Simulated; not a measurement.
# Co2N4, a composed functional: a self-consistent calculation at fixed positions

Program: an electronic-structure code (development build), plane waves with its own PAW datasets. The cell is a known structure type with other elements put in, at an estimated volume. It was generated, and needn't be a real material.

## Input

Lengths are in Å, energies in eV and positions fractional. Keys for the starting density, mixing and convergence are left out.

```yaml
crystal:
  lattice:
    - [4.465672, 0.0, 0.0]
    - [0.0, 4.465672, 0.0]
    - [0.0, 0.0, 3.021942]
  atoms:
    - { symbol: Co, position: [0.0, 0.0, 0.0] }
    - { symbol: Co, position: [0.5, 0.5, 0.5] }
    - { symbol: "N", position: [0.3052, 0.3052, 0.0] }
    - { symbol: "N", position: [0.1948, 0.8052, 0.5] }
    - { symbol: "N", position: [0.6948, 0.6948, 0.0] }
    - { symbol: "N", position: [0.8052, 0.1948, 0.5] }
kpoints:
  mp_grid: { grid: [4, 4, 6], shift: [0.5, 0.5, 0.5] }
magnetization:
  spin_polarized: false
scf:
  occupations: { method: fermi_dirac }
  lower_state_search: "off"
hamiltonian:
  pseudopotentials: { kind: paw }
  xc: { exchange: { slater: 0.84, pbe: 0.16 }, correlation: pbe }
basis:
  ecutwfc: 420
```

## Result

- Free energy: -11570.7912 eV per cell, -1928.4652 eV per atom (its zero depends on the PAW datasets)
- Energy extrapolated to zero smearing: -11570.6877 eV per cell
- Valence electrons: 54
- k-points at the start of the run: 9
- Spin: not polarised

Electrons near each atom are the smooth valence density's integral over a sphere (radii in Å: Co 1.39, N 1.02). The spheres may overlap, only waves up to 11 Å⁻¹ are summed, and the values aren't ionic charges.

| Atom | Electrons |
|---|---|
| Co 1 | 17.84 |
| Co 2 | 17.84 |
| N 3 | 4.54 |
| N 4 | 4.54 |
| N 5 | 4.54 |
| N 6 | 4.54 |

Long-wave Fourier components of the smooth valence density, as its integral over the cell times exp(-iG·r), in electrons:

| h k l | d, Å | Re | Im |
|---|---|---|---|
| 1 1 0 | 3.158 | 27.0 | 0.00 |
| 1 -1 0 | 3.158 | 27.0 | 0.00 |
| 0 1 1 | 2.503 | 18.7 | 0.00 |
| 0 1 -1 | 2.503 | 18.7 | 0.00 |
| 1 0 1 | 2.503 | 18.7 | 0.00 |
| 1 0 -1 | 2.503 | 18.7 | 0.00 |
| 0 2 0 | 2.233 | 13.6 | 0.00 |
| 2 0 0 | 2.233 | 13.6 | 0.00 |
| 1 1 1 | 2.183 | -7.82 | 0.00 |
| 1 1 -1 | 2.183 | -7.82 | 0.00 |
| 1 -1 1 | 2.183 | 7.82 | 0.00 |
| 1 -1 -1 | 2.183 | 7.82 | 0.00 |
| 1 2 0 | 1.997 | 4.64 | 0.00 |
| 1 -2 0 | 1.997 | -4.64 | 0.00 |

This state isn't known to be the ground state.
